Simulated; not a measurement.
# Ru2Sn2Ce, PBE: a self-consistent calculation at fixed positions

Program: an electronic-structure code (development build), plane waves with its own PAW datasets. The cell is a known structure type with other elements put in, then strained and with its atoms displaced. It was generated, and needn't be a real material.

## Input

Lengths are in Å, energies in eV and positions fractional. Keys for the starting density, mixing and convergence are left out.

```yaml
crystal:
  lattice:
    - [-0.070047, 4.364872, -0.075573]
    - [4.386401, -0.070047, -0.03175]
    - [2.195329, 2.235843, -5.125995]
  atoms:
    - { symbol: Ru, position: [0.740914, 0.222196, 0.53254] }
    - { symbol: Ru, position: [0.266667, 0.752603, 0.487181] }
    - { symbol: Sn, position: [0.349088, 0.357521, 0.259542] }
    - { symbol: Sn, position: [0.629606, 0.617511, 0.765672] }
    - { symbol: Ce, position: [0.010941, 0.027767, 0.005194] }
kpoints:
  mp_grid: { grid: [5, 5, 4], shift: [0.0, 0.0, 0.0] }
magnetization:
  spin_polarized: false
scf:
  occupations: { method: cold, width: 0.1257 }
  lower_state_search: "off"
hamiltonian:
  pseudopotentials: { kind: paw }
  xc: pbe
basis:
  ecutwfc: 420
```

## Result

- Free energy: -30381.3408 eV per cell, -6076.2682 eV per atom (its zero depends on the PAW datasets)
- Energy extrapolated to zero smearing: -30381.3368 eV per cell
- Valence electrons: 72
- k-points at the start of the run: 51
- Spin: not polarised

Electrons near each atom are the smooth valence density's integral over a sphere (radii in Å: Ru 1.40, Sn 1.40, Ce 1.40). The spheres may overlap, only waves up to 11 Å⁻¹ are summed, and the values aren't ionic charges.

| Atom | Electrons |
|---|---|
| Ru 1 | 15.39 |
| Ru 2 | 15.36 |
| Sn 3 | 12.92 |
| Sn 4 | 12.88 |
| Ce 5 | 9.32 |

Long-wave Fourier components of the smooth valence density, as its integral over the cell times exp(-iG·r), in electrons:

| h k l | d, Å | Re | Im |
|---|---|---|---|
| 0 0 1 | 5.070 | -17.6 | 1.33 |
| 1 0 1 | 4.058 | -10.6 | -0.38 |
| 0 1 1 | 4.047 | -7.18 | -1.40 |
| 0 1 0 | 4.002 | -4.76 | -2.09 |
| 1 0 0 | 3.956 | -7.96 | -1.27 |
| 1 -1 0 | 3.143 | 1.69 | 2.43 |
| 1 1 1 | 3.043 | 1.11 | -0.06 |
| 1 0 2 | 2.718 | 16.2 | -1.86 |
| 0 1 2 | 2.697 | 9.95 | -1.52 |
| 1 -1 1 | 2.689 | 21.8 | -2.67 |
| 0 1 -1 | 2.657 | 9.79 | 0.55 |
| 1 -1 -1 | 2.655 | 19.8 | -0.26 |
| 1 1 2 | 2.651 | 22.7 | -2.27 |
| 1 0 -1 | 2.627 | 18.0 | 1.60 |

This state isn't known to be the ground state.
